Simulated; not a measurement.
# Au6Ge6Ca3, PBE: a self-consistent calculation at fixed positions

Program: an electronic-structure code (development build), plane waves with its own PAW datasets. The cell is a known structure type with other elements put in, then strained and with its atoms displaced. It was generated, and needn't be a real material.

## Input

Lengths are in Å, energies in eV and positions fractional. Keys for the starting density, mixing and convergence are left out.

```yaml
crystal:
  lattice:
    - [6.920861, -0.062765, 0.010077]
    - [-3.514787, 6.032073, 0.027017]
    - [0.010718, 0.039372, 7.354372]
  atoms:
    - { symbol: Au, position: [0.130584, 0.010474, 0.169302] }
    - { symbol: Au, position: [0.005312, 0.134828, 0.835885] }
    - { symbol: Au, position: [0.878841, 0.864741, 0.510421] }
    - { symbol: Au, position: [0.515867, 0.002138, 0.662312] }
    - { symbol: Au, position: [0.002133, 0.543876, 0.332731] }
    - { symbol: Au, position: [0.481976, 0.4705, 0.995543] }
    - { symbol: Ge, position: [0.22322, 0.874933, 0.455567] }
    - { symbol: Ge, position: [0.122486, 0.348271, 0.137485] }
    - { symbol: Ge, position: [0.652092, 0.770573, 0.790134] }
    - { symbol: Ge, position: [0.899754, 0.230885, 0.544597] }
    - { symbol: Ge, position: [0.338688, 0.100962, 0.887893] }
    - { symbol: Ge, position: [0.77817, 0.654907, 0.212266] }
    - { symbol: Ca, position: [0.607154, 0.001332, 0.174847] }
    - { symbol: Ca, position: [0.024465, 0.60665, 0.834755] }
    - { symbol: Ca, position: [0.393371, 0.379043, 0.506688] }
kpoints:
  mp_grid: { grid: [3, 3, 3], shift: [0.5, 0.5, 0.5] }
magnetization:
  spin_polarized: false
scf:
  occupations: { method: fermi_dirac }
  lower_state_search: "off"
hamiltonian:
  pseudopotentials: { kind: paw }
  xc: pbe
basis:
  ecutwfc: 420
```

## Result

- Free energy: -110116.5833 eV per cell, -7341.1056 eV per atom (its zero depends on the PAW datasets)
- Energy extrapolated to zero smearing: -110116.4616 eV per cell
- Valence electrons: 228
- k-points at the start of the run: 14
- Spin: not polarised

Electrons near each atom are the smooth valence density's integral over a sphere (radii in Å: Au 1.40, Ge 1.40, Ca 1.40). The spheres may overlap, only waves up to 11 Å⁻¹ are summed, and the values aren't ionic charges.

| Atom | Electrons |
|---|---|
| Au 1 | 18.23 |
| Au 2 | 18.16 |
| Au 3 | 18.19 |
| Au 4 | 18.22 |
| Au 5 | 18.36 |
| Au 6 | 18.22 |
| Ge 7 | 13.74 |
| Ge 8 | 13.37 |
| Ge 9 | 13.40 |
| Ge 10 | 13.33 |
| Ge 11 | 13.51 |
| Ge 12 | 13.55 |
| Ca 13 | 8.41 |
| Ca 14 | 8.42 |
| Ca 15 | 8.44 |

Long-wave Fourier components of the smooth valence density, as its integral over the cell times exp(-iG·r), in electrons:

| h k l | d, Å | Re | Im |
|---|---|---|---|
| 0 0 1 | 7.354 | -1.02 | -0.29 |
| 1 -1 0 | 6.042 | 26.3 | -4.24 |
| 0 1 0 | 6.000 | 26.5 | 1.08 |
| 1 0 0 | 5.948 | 28.3 | -4.70 |
| 1 -1 -1 | 4.675 | 51.6 | 0.88 |
| 0 1 1 | 4.673 | -5.94 | 8.49 |
| 1 -1 1 | 4.662 | 10.2 | 1.29 |
| 1 0 1 | 4.643 | -26.6 | -43.5 |
| 0 1 -1 | 4.625 | -24.3 | -45.1 |
| 1 0 -1 | 4.607 | -8.42 | 11.8 |
| 0 0 2 | 3.677 | -0.74 | -0.84 |
| 1 -2 0 | 3.490 | -29.3 | -7.77 |
| 2 -1 0 | 3.460 | -24.5 | 14.9 |
| 1 1 0 | 3.436 | -28.1 | -12.2 |

This state isn't known to be the ground state.
